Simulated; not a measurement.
# Pt2In3, PBE: a self-consistent calculation at fixed positions

Program: an electronic-structure code (development build), plane waves with its own PAW datasets. The cell is a known structure type with other elements put in, then strained and with its atoms displaced. It was generated, and needn't be a real material.

## Input

Lengths are in Å, energies in eV and positions fractional. Keys for the starting density, mixing and convergence are left out.

```yaml
crystal:
  lattice:
    - [4.622676, -0.00244, -0.003208]
    - [-2.313451, 3.971471, 0.020086]
    - [-0.003931, 0.026146, 5.602227]
  atoms:
    - { symbol: Pt, position: [0.344867, 0.653999, 0.170244] }
    - { symbol: Pt, position: [0.677875, 0.308199, 0.863026] }
    - { symbol: In, position: [0.026447, 0.003093, 0.984011] }
    - { symbol: In, position: [0.369753, 0.692388, 0.608526] }
    - { symbol: In, position: [0.625783, 0.330692, 0.353299] }
kpoints:
  mp_grid: { grid: [5, 5, 3], shift: [0.5, 0.5, 0.5] }
magnetization:
  spin_polarized: false
scf:
  occupations: { method: fermi_dirac }
  lower_state_search: "off"
hamiltonian:
  pseudopotentials: { kind: paw }
  xc: pbe
basis:
  ecutwfc: 420
```

## Result

- Free energy: -41841.1264 eV per cell, -8368.2253 eV per atom (its zero depends on the PAW datasets)
- Energy extrapolated to zero smearing: -41841.1012 eV per cell
- Valence electrons: 75
- k-points at the start of the run: 38
- Spin: not polarised

Electrons near each atom are the smooth valence density's integral over a sphere (radii in Å: Pt 1.40, In 1.40). The spheres may overlap, only waves up to 11 Å⁻¹ are summed, and the values aren't ionic charges.

| Atom | Electrons |
|---|---|
| Pt 1 | 17.10 |
| Pt 2 | 17.00 |
| In 3 | 11.56 |
| In 4 | 11.58 |
| In 5 | 11.57 |

Long-wave Fourier components of the smooth valence density, as its integral over the cell times exp(-iG·r), in electrons:

| h k l | d, Å | Re | Im |
|---|---|---|---|
| 0 0 1 | 5.602 | 13.3 | -2.56 |
| 1 -1 0 | 3.997 | -11.6 | 0.80 |
| 1 0 0 | 3.993 | -17.2 | -0.74 |
| 0 1 0 | 3.970 | -10.9 | -1.12 |
| 1 -1 -1 | 3.263 | -0.59 | -0.48 |
| 1 0 1 | 3.257 | 1.11 | 5.74 |
| 0 1 1 | 3.253 | 13.1 | 0.55 |
| 1 0 -1 | 3.246 | 17.2 | -1.73 |
| 1 -1 1 | 3.245 | 10.3 | -4.46 |
| 0 1 -1 | 3.225 | 0.36 | -9.00 |
| 0 0 2 | 2.801 | -0.58 | 2.85 |
| 2 -1 0 | 2.311 | 31.4 | -4.80 |
| 1 -1 -2 | 2.300 | -14.5 | -0.57 |
| 0 1 2 | 2.299 | 31.6 | 1.33 |

This state isn't known to be the ground state.
